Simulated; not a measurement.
# Ga4P8, a composed functional: a self-consistent calculation at fixed positions

Program: an electronic-structure code (development build), plane waves with its own PAW datasets. The cell is a known structure type with other elements put in, at an estimated volume. It was generated, and needn't be a real material.

## Input

Lengths are in Å, energies in eV and positions fractional. Keys for the starting density, mixing and convergence are left out.

```yaml
crystal:
  lattice:
    - [5.830287, 0.0, 0.0]
    - [0.0, 5.830287, 0.0]
    - [0.0, 0.0, 5.830287]
  atoms:
    - { symbol: Ga, position: [0.0, 0.0, 0.0] }
    - { symbol: Ga, position: [0.5, 0.0, 0.5] }
    - { symbol: Ga, position: [0.5, 0.5, 0.0] }
    - { symbol: Ga, position: [0.0, 0.5, 0.5] }
    - { symbol: P, position: [0.394, 0.394, 0.394] }
    - { symbol: P, position: [0.106, 0.606, 0.894] }
    - { symbol: P, position: [0.894, 0.106, 0.606] }
    - { symbol: P, position: [0.606, 0.894, 0.106] }
    - { symbol: P, position: [0.606, 0.606, 0.606] }
    - { symbol: P, position: [0.894, 0.394, 0.106] }
    - { symbol: P, position: [0.106, 0.894, 0.394] }
    - { symbol: P, position: [0.394, 0.106, 0.894] }
kpoints:
  mp_grid: { grid: [3, 3, 3], shift: [0.0, 0.0, 0.0] }
magnetization:
  spin_polarized: false
scf:
  occupations: { method: gaussian, width: 0.053 }
  lower_state_search: "off"
hamiltonian:
  pseudopotentials: { kind: paw }
  xc: { exchange: rpw86, correlation: lyp }
basis:
  ecutwfc: 420
```

## Result

- Free energy: -21408.7562 eV per cell, -1784.0630 eV per atom (its zero depends on the PAW datasets)
- Energy extrapolated to zero smearing: -21408.7443 eV per cell
- Valence electrons: 92
- k-points at the start of the run: 4
- Spin: not polarised

Electrons near each atom are the smooth valence density's integral over a sphere (radii in Å: Ga 1.40, P 1.39). The spheres may overlap, only waves up to 11 Å⁻¹ are summed, and the values aren't ionic charges.

| Atom | Electrons |
|---|---|
| Ga 1 | 12.41 |
| Ga 2 | 12.41 |
| Ga 3 | 12.41 |
| Ga 4 | 12.41 |
| P 5 | 4.75 |
| P 6 | 4.75 |
| P 7 | 4.75 |
| P 8 | 4.75 |
| P 9 | 4.75 |
| P 10 | 4.75 |
| P 11 | 4.75 |
| P 12 | 4.75 |

Long-wave Fourier components of the smooth valence density, as its integral over the cell times exp(-iG·r), in electrons:

| h k l | d, Å | Re | Im |
|---|---|---|---|
| 1 1 1 | 3.366 | 29.9 | 0.00 |
| 1 1 -1 | 3.366 | 29.9 | 0.00 |
| 1 -1 1 | 3.366 | 29.9 | 0.00 |
| 1 -1 -1 | 3.366 | 29.9 | 0.00 |
| 0 0 2 | 2.915 | 39.2 | 0.00 |
| 0 2 0 | 2.915 | 39.2 | 0.00 |
| 2 0 0 | 2.915 | 39.2 | 0.00 |
| 0 2 1 | 2.607 | 6.23 | 0.00 |
| 0 2 -1 | 2.607 | -6.23 | 0.00 |
| 1 0 2 | 2.607 | 6.23 | 0.00 |
| 1 0 -2 | 2.607 | -6.23 | 0.00 |
| 2 1 0 | 2.607 | 6.23 | 0.00 |
| 2 -1 0 | 2.607 | -6.23 | 0.00 |
| 1 1 2 | 2.380 | -3.63 | 0.00 |

This state isn't known to be the ground state.
